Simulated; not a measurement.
# Hg2Gd2Cs2Se6, r2SCAN: a self-consistent calculation at fixed positions

Program: an electronic-structure code (development build), plane waves with its own PAW datasets. The cell matches entry 4313803 of the Crystallography Open Database, at 1.032 times its volume per atom.

## Input

Lengths are in Å, energies in eV and positions fractional. Keys for the starting density, mixing and convergence are left out.

```yaml
crystal:
  lattice:
    - [4.282986, 0.0, 0.0]
    - [2.141493, -7.948486, 0.0]
    - [0.0, 0.0, -11.127881]
  atoms:
    - { symbol: Hg, position: [0.45395, 0.0921, 0.75] }
    - { symbol: Hg, position: [0.54605, 0.9079, 0.25] }
    - { symbol: Gd, position: [0.0, 0.0, 0.0] }
    - { symbol: Gd, position: [0.0, 0.0, 0.5] }
    - { symbol: Cs, position: [0.74346, 0.51308, 0.75] }
    - { symbol: Cs, position: [0.25654, 0.48692, 0.25] }
    - { symbol: Se, position: [0.37717, 0.24566, 0.95604] }
    - { symbol: Se, position: [0.62283, 0.75434, 0.45604] }
    - { symbol: Se, position: [0.62283, 0.75434, 0.04396] }
    - { symbol: Se, position: [0.37717, 0.24566, 0.54396] }
    - { symbol: Se, position: [0.06076, 0.87848, 0.75] }
    - { symbol: Se, position: [0.93924, 0.12152, 0.25] }
kpoints:
  mp_grid: { grid: [4, 3, 2], shift: [0.5, 0.0, 0.0] }
magnetization:
  spin_polarized: false
scf:
  occupations: { method: fermi_dirac, width: 0.0712 }
  lower_state_search: standard
hamiltonian:
  pseudopotentials: { kind: paw }
  xc: r2scan
basis:
  ecutwfc: 500
```

## Result

- Free energy: -90589.1622 eV per cell, -7549.0969 eV per atom (its zero depends on the PAW datasets)
- Energy extrapolated to zero smearing: -90589.0815 eV per cell
- Valence electrons: 190
- k-points at the start of the run: 12
- Spin: not polarised

Electrons near each atom are the smooth valence density's integral over a sphere (radii in Å: Hg 1.40, Gd 1.40, Cs 1.40, Se 1.40). The spheres may overlap, only waves up to 11 Å⁻¹ are summed, and the values aren't ionic charges.

| Atom | Electrons |
|---|---|
| Hg 1 | 18.66 |
| Hg 2 | 18.66 |
| Gd 3 | 15.72 |
| Gd 4 | 15.72 |
| Cs 5 | 6.70 |
| Cs 6 | 6.70 |
| Se 7 | 15.07 |
| Se 8 | 15.07 |
| Se 9 | 15.07 |
| Se 10 | 15.07 |
| Se 11 | 15.09 |
| Se 12 | 15.09 |

Long-wave Fourier components of the smooth valence density, as its integral over the cell times exp(-iG·r), in electrons:

| h k l | d, Å | Re | Im |
|---|---|---|---|
| 0 1 0 | 7.949 | 72.1 | 0.00 |
| 0 1 1 | 6.468 | 14.1 | 0.00 |
| 0 1 -1 | 6.468 | -14.1 | 0.00 |
| 0 0 2 | 5.564 | 2.99 | 0.00 |
| 0 1 2 | 4.558 | -7.02 | 0.00 |
| 0 1 -2 | 4.558 | -7.02 | 0.00 |
| 1 0 0 | 4.136 | -16.9 | 0.00 |
| 1 1 0 | 4.136 | -16.9 | 0.00 |
| 0 2 0 | 3.974 | -3.17 | 0.00 |
| 1 0 1 | 3.877 | 18.5 | 0.00 |
| 1 0 -1 | 3.877 | -18.5 | 0.00 |
| 1 1 1 | 3.877 | -18.5 | 0.00 |
| 1 1 -1 | 3.877 | 18.5 | 0.00 |
| 0 2 1 | 3.743 | 3.95 | 0.00 |

This state isn't known to be the ground state.
